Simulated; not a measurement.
# C4K4, revPBE: a self-consistent calculation at fixed positions

Program: an electronic-structure code (development build), plane waves with its own PAW datasets. The cell is strained, with displaced atoms. It was generated, and needn't be a real material.

## Input

Lengths are in Å, energies in eV and positions fractional. Keys for the starting density, mixing and convergence are left out.

```yaml
crystal:
  lattice:
    - [4.021601, 6.33624, -0.001428]
    - [4.018425, -2.110063, -3.6e-05]
    - [-1.281733, 0.000826, -7.932854]
  atoms:
    - { symbol: C, position: [0.14297, 0.361622, 0.76466] }
    - { symbol: C, position: [0.599173, 0.911019, 0.777548] }
    - { symbol: C, position: [0.387313, 0.179243, 0.254794] }
    - { symbol: C, position: [0.849017, 0.71066, 0.288538] }
    - { symbol: K, position: [0.977349, 0.952905, 0.010637] }
    - { symbol: K, position: [0.482533, 0.48703, 0.012335] }
    - { symbol: K, position: [0.779362, 0.253969, 0.490239] }
    - { symbol: K, position: [0.238364, 0.729675, 0.476273] }
kpoints:
  mp_grid: { grid: [3, 4, 3], shift: [0.5, 0.5, 0.0] }
magnetization:
  spin_polarized: false
scf:
  occupations: { method: gaussian, width: 0.0977 }
  lower_state_search: "off"
hamiltonian:
  pseudopotentials: { kind: paw }
  xc: revpbe
basis:
  ecutwfc: 420
```

## Result

- Free energy: -7148.2009 eV per cell, -893.5251 eV per atom (its zero depends on the PAW datasets)
- Energy extrapolated to zero smearing: -7148.1404 eV per cell
- Valence electrons: 52
- k-points at the start of the run: 18
- Spin: not polarised

Electrons near each atom are the smooth valence density's integral over a sphere (radii in Å: C 1.06, K 1.40). The spheres may overlap, only waves up to 11 Å⁻¹ are summed, and the values aren't ionic charges.

| Atom | Electrons |
|---|---|
| C 1 | 3.03 |
| C 2 | 3.01 |
| C 3 | 3.05 |
| C 4 | 3.09 |
| K 5 | 7.82 |
| K 6 | 7.84 |
| K 7 | 7.84 |
| K 8 | 7.82 |

Long-wave Fourier components of the smooth valence density, as its integral over the cell times exp(-iG·r), in electrons:

| h k l | d, Å | Re | Im |
|---|---|---|---|
| 0 0 1 | 7.933 | 0.03 | -2.82 |
| 1 0 0 | 7.459 | 0.55 | 0.01 |
| 1 0 -1 | 5.648 | -3.27 | -0.25 |
| 1 0 1 | 5.242 | -1.91 | -0.30 |
| 0 1 0 | 4.482 | -0.04 | 0.81 |
| 0 1 -1 | 4.150 | -0.41 | 0.66 |
| 1 1 0 | 3.968 | 12.5 | 6.28 |
| 0 0 2 | 3.966 | 13.1 | 3.86 |
| 1 1 -1 | 3.799 | -2.70 | 5.98 |
| 2 0 0 | 3.729 | -0.13 | 4.36 |
| 1 -1 0 | 3.727 | 2.11 | 0.99 |
| 0 1 1 | 3.694 | 2.44 | 1.01 |
| 1 0 -2 | 3.616 | 2.58 | 0.14 |
| 2 0 -1 | 3.476 | 12.0 | -0.76 |

This state isn't known to be the ground state.
